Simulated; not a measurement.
# Mg2Tl4, PBEsol: a self-consistent calculation at fixed positions

Program: an electronic-structure code (development build), plane waves with its own PAW datasets. The cell is a known structure type with other elements put in, at an estimated volume. It was generated, and needn't be a real material.

## Input

Lengths are in Å, energies in eV and positions fractional. Keys for the starting density, mixing and convergence are left out.

```yaml
crystal:
  lattice:
    - [-3.355022, 3.355022, 2.931245]
    - [3.355022, -3.355022, 2.931245]
    - [3.355022, 3.355022, -2.931245]
  atoms:
    - { symbol: Mg, position: [0.25, 0.25, 0.0] }
    - { symbol: Mg, position: [0.75, 0.75, 0.0] }
    - { symbol: Tl, position: [0.666, 0.166, 0.832] }
    - { symbol: Tl, position: [0.166, 0.334, 0.5] }
    - { symbol: Tl, position: [0.334, 0.834, 0.168] }
    - { symbol: Tl, position: [0.834, 0.666, 0.5] }
kpoints:
  mp_grid: { grid: [4, 4, 4], shift: [0.5, 0.5, 0.5] }
magnetization:
  spin_polarized: false
scf:
  occupations: { method: fermi_dirac }
  lower_state_search: "off"
hamiltonian:
  pseudopotentials: { kind: paw }
  xc: pbesol
basis:
  ecutwfc: 420
```

## Result

- Free energy: -49006.3028 eV per cell, -8167.7171 eV per atom (its zero depends on the PAW datasets)
- Energy extrapolated to zero smearing: -49006.2491 eV per cell
- Valence electrons: 72
- k-points at the start of the run: 11
- Spin: not polarised

Electrons near each atom are the smooth valence density's integral over a sphere (radii in Å: Mg 1.40, Tl 1.40). The spheres may overlap, only waves up to 11 Å⁻¹ are summed, and the values aren't ionic charges.

| Atom | Electrons |
|---|---|
| Mg 1 | 9.14 |
| Mg 2 | 9.14 |
| Tl 3 | 11.39 |
| Tl 4 | 11.39 |
| Tl 5 | 11.39 |
| Tl 6 | 11.39 |

Long-wave Fourier components of the smooth valence density, as its integral over the cell times exp(-iG·r), in electrons:

| h k l | d, Å | Re | Im |
|---|---|---|---|
| 0 0 1 | 4.745 | 6.81 | 0.00 |
| 1 -1 0 | 4.745 | 6.81 | 0.00 |
| 1 -1 -1 | 3.355 | -0.36 | 0.00 |
| 1 -1 1 | 3.355 | -0.36 | 0.00 |
| 1 1 -1 | 2.931 | 13.0 | 0.00 |
| 0 1 1 | 2.671 | 18.0 | 0.00 |
| 0 1 -2 | 2.671 | -18.0 | 0.00 |
| 1 0 1 | 2.671 | -18.0 | 0.00 |
| 1 0 -2 | 2.671 | 18.0 | 0.00 |
| 1 -2 0 | 2.671 | -18.0 | 0.00 |
| 1 -2 1 | 2.671 | 18.0 | 0.00 |
| 2 -1 0 | 2.671 | 18.0 | 0.00 |
| 2 -1 -1 | 2.671 | -18.0 | 0.00 |
| 0 2 -1 | 2.494 | -18.4 | 0.00 |

This state isn't known to be the ground state.
